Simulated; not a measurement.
# Si4Hf4Pt4, a composed functional: a self-consistent calculation at fixed positions

Program: an electronic-structure code (development build), plane waves with its own PAW datasets. The cell is strained, with displaced atoms. It was generated, and needn't be a real material.

## Input

Lengths are in Å, energies in eV and positions fractional. Keys for the starting density, mixing and convergence are left out.

```yaml
crystal:
  lattice:
    - [6.768857, 0.039723, 0.002054]
    - [0.023552, 4.014701, 0.034445]
    - [0.002354, 0.066583, 7.850773]
  atoms:
    - { symbol: Si, position: [0.746747, 0.236924, 0.621708] }
    - { symbol: Si, position: [0.759219, 0.760138, 0.141707] }
    - { symbol: Si, position: [0.253397, 0.251029, 0.873085] }
    - { symbol: Si, position: [0.249495, 0.746213, 0.385571] }
    - { symbol: Hf, position: [0.019952, 0.255138, 0.178668] }
    - { symbol: Hf, position: [0.460754, 0.782577, 0.684663] }
    - { symbol: Hf, position: [0.51932, 0.226838, 0.333949] }
    - { symbol: Hf, position: [0.976232, 0.746657, 0.820477] }
    - { symbol: Pt, position: [0.136154, 0.271659, 0.572022] }
    - { symbol: Pt, position: [0.353754, 0.755771, 0.068089] }
    - { symbol: Pt, position: [0.637277, 0.268054, 0.949816] }
    - { symbol: Pt, position: [0.861697, 0.734825, 0.431822] }
kpoints:
  mp_grid: { grid: [3, 5, 3], shift: [0.5, 0.0, 0.0] }
magnetization:
  spin_polarized: false
scf:
  occupations: { method: fermi_dirac }
  lower_state_search: "off"
hamiltonian:
  pseudopotentials: { kind: paw }
  xc: { exchange: pbe, correlation: pbe }
basis:
  ecutwfc: 420
```

## Result

- Free energy: -115532.4460 eV per cell, -9627.7038 eV per atom (its zero depends on the PAW datasets)
- Energy extrapolated to zero smearing: -115532.4070 eV per cell
- Valence electrons: 192
- k-points at the start of the run: 23
- Spin: not polarised

Electrons near each atom are the smooth valence density's integral over a sphere (radii in Å: Si 1.40, Hf 1.40, Pt 1.40). The spheres may overlap, only waves up to 11 Å⁻¹ are summed, and the values aren't ionic charges.

| Atom | Electrons |
|---|---|
| Si 1 | 3.53 |
| Si 2 | 3.67 |
| Si 3 | 3.65 |
| Si 4 | 3.62 |
| Hf 5 | 23.87 |
| Hf 6 | 23.88 |
| Hf 7 | 23.87 |
| Hf 8 | 23.83 |
| Pt 9 | 17.10 |
| Pt 10 | 17.00 |
| Pt 11 | 16.97 |
| Pt 12 | 17.11 |

Long-wave Fourier components of the smooth valence density, as the integral over the cell of the density times exp(-iG·r), in electrons:

| h k l | d, Å | Re | Im |
|---|---|---|---|
| 0 0 1 | 7.850 | -0.59 | -0.14 |
| 1 0 0 | 6.769 | 1.19 | -2.79 |
| 1 0 1 | 5.127 | 7.03 | 0.78 |
| 1 0 -1 | 5.125 | 0.22 | 0.57 |
| 0 1 0 | 4.014 | 2.12 | -0.06 |
| 0 0 2 | 3.925 | -12.6 | 0.06 |
| 0 1 1 | 3.599 | -45.9 | 1.70 |
| 0 1 -1 | 3.550 | 42.2 | 0.65 |
| 1 1 0 | 3.470 | -6.58 | -0.24 |
| 1 -1 0 | 3.435 | -10.8 | -2.46 |
| 1 0 2 | 3.396 | -33.2 | 0.23 |
| 1 0 -2 | 3.395 | 27.2 | 5.39 |
| 2 0 0 | 3.384 | 56.0 | 5.07 |
| 1 1 1 | 3.192 | 28.6 | -2.86 |

This state isn't known to be the ground state.
